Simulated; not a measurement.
# In2Se8Ag4Ba2, PBE: a self-consistent calculation at fixed positions

Program: an electronic-structure code (development build), plane waves with its own PAW datasets. The cell is a known structure type with other elements put in, then strained and with its atoms displaced. It was generated, and needn't be a real material.

## Input

Lengths are in Å, energies in eV and positions fractional. Keys for the starting density, mixing and convergence are left out.

```yaml
crystal:
  lattice:
    - [-11.322916, 0.199904, 0.148504]
    - [0.055742, -5.638855, 2.974139]
    - [-0.145747, 5.905138, 3.41698]
  atoms:
    - { symbol: In, position: [0.765557, 0.42814, 0.735255] }
    - { symbol: In, position: [0.245258, 0.746159, 0.439675] }
    - { symbol: Se, position: [0.756859, 0.093764, 0.323149] }
    - { symbol: Se, position: [0.246427, 0.318451, 0.099341] }
    - { symbol: Se, position: [0.738411, 0.838073, 0.715633] }
    - { symbol: Se, position: [0.240174, 0.641622, 0.788768] }
    - { symbol: Se, position: [0.93773, 0.482989, 0.974036] }
    - { symbol: Se, position: [0.084502, 0.971325, 0.476581] }
    - { symbol: Se, position: [0.575711, 0.442502, 0.957266] }
    - { symbol: Se, position: [0.429374, 0.983701, 0.487288] }
    - { symbol: Ag, position: [0.888431, 0.778304, 0.332068] }
    - { symbol: Ag, position: [0.135299, 0.37335, 0.817963] }
    - { symbol: Ag, position: [0.626572, 0.823643, 0.359924] }
    - { symbol: Ag, position: [0.359118, 0.364583, 0.812308] }
    - { symbol: Ba, position: [0.993424, 0.002767, 0.960447] }
    - { symbol: Ba, position: [0.514699, 0.012468, 0.026343] }
kpoints:
  mp_grid: { grid: [2, 4, 3], shift: [0.0, 0.5, 0.5] }
magnetization:
  spin_polarized: false
scf:
  occupations: { method: gaussian, width: 0.1592 }
  lower_state_search: "off"
hamiltonian:
  pseudopotentials: { kind: paw }
  xc: pbe
basis:
  ecutwfc: 420
```

## Result

- Free energy: -97215.1129 eV per cell, -6075.9446 eV per atom (its zero depends on the PAW datasets)
- Energy extrapolated to zero smearing: -97215.0414 eV per cell
- Valence electrons: 250
- k-points at the start of the run: 12
- Spin: not polarised

Electrons near each atom are the smooth valence density's integral over a sphere (radii in Å: In 1.40, Se 1.40, Ag 1.40, Ba 1.40). The spheres may overlap, only waves up to 11 Å⁻¹ are summed, and the values aren't ionic charges.

| Atom | Electrons |
|---|---|
| In 1 | 11.60 |
| In 2 | 11.78 |
| Se 3 | 15.26 |
| Se 4 | 15.22 |
| Se 5 | 15.03 |
| Se 6 | 15.48 |
| Se 7 | 15.51 |
| Se 8 | 15.36 |
| Se 9 | 15.12 |
| Se 10 | 15.29 |
| Ag 11 | 18.38 |
| Ag 12 | 18.71 |
| Ag 13 | 18.30 |
| Ag 14 | 18.50 |
| Ba 15 | 7.37 |
| Ba 16 | 7.37 |

Long-wave Fourier components of the smooth valence density, as its integral over the cell times exp(-iG·r), in electrons:

| h k l | d, Å | Re | Im |
|---|---|---|---|
| 1 0 0 | 11.315 | 4.00 | -3.38 |
| 0 0 1 | 5.774 | 2.31 | 20.1 |
| 0 1 -1 | 5.755 | -91.0 | 0.78 |
| 2 0 0 | 5.657 | -33.0 | -5.90 |
| 0 1 0 | 5.398 | -3.25 | 12.0 |
| 1 0 1 | 5.227 | 30.0 | -13.4 |
| 1 -1 1 | 5.201 | 10.2 | 4.60 |
| 1 0 -1 | 5.062 | -23.8 | -11.3 |
| 1 1 -1 | 5.062 | -13.3 | 5.68 |
| 1 1 0 | 4.883 | -31.9 | 29.9 |
| 1 -1 0 | 4.862 | 18.0 | 19.3 |
| 2 0 1 | 4.123 | 17.3 | -15.0 |
| 2 -1 1 | 4.104 | -29.2 | 5.28 |
| 2 1 -1 | 3.969 | -36.0 | -5.00 |

This state isn't known to be the ground state.
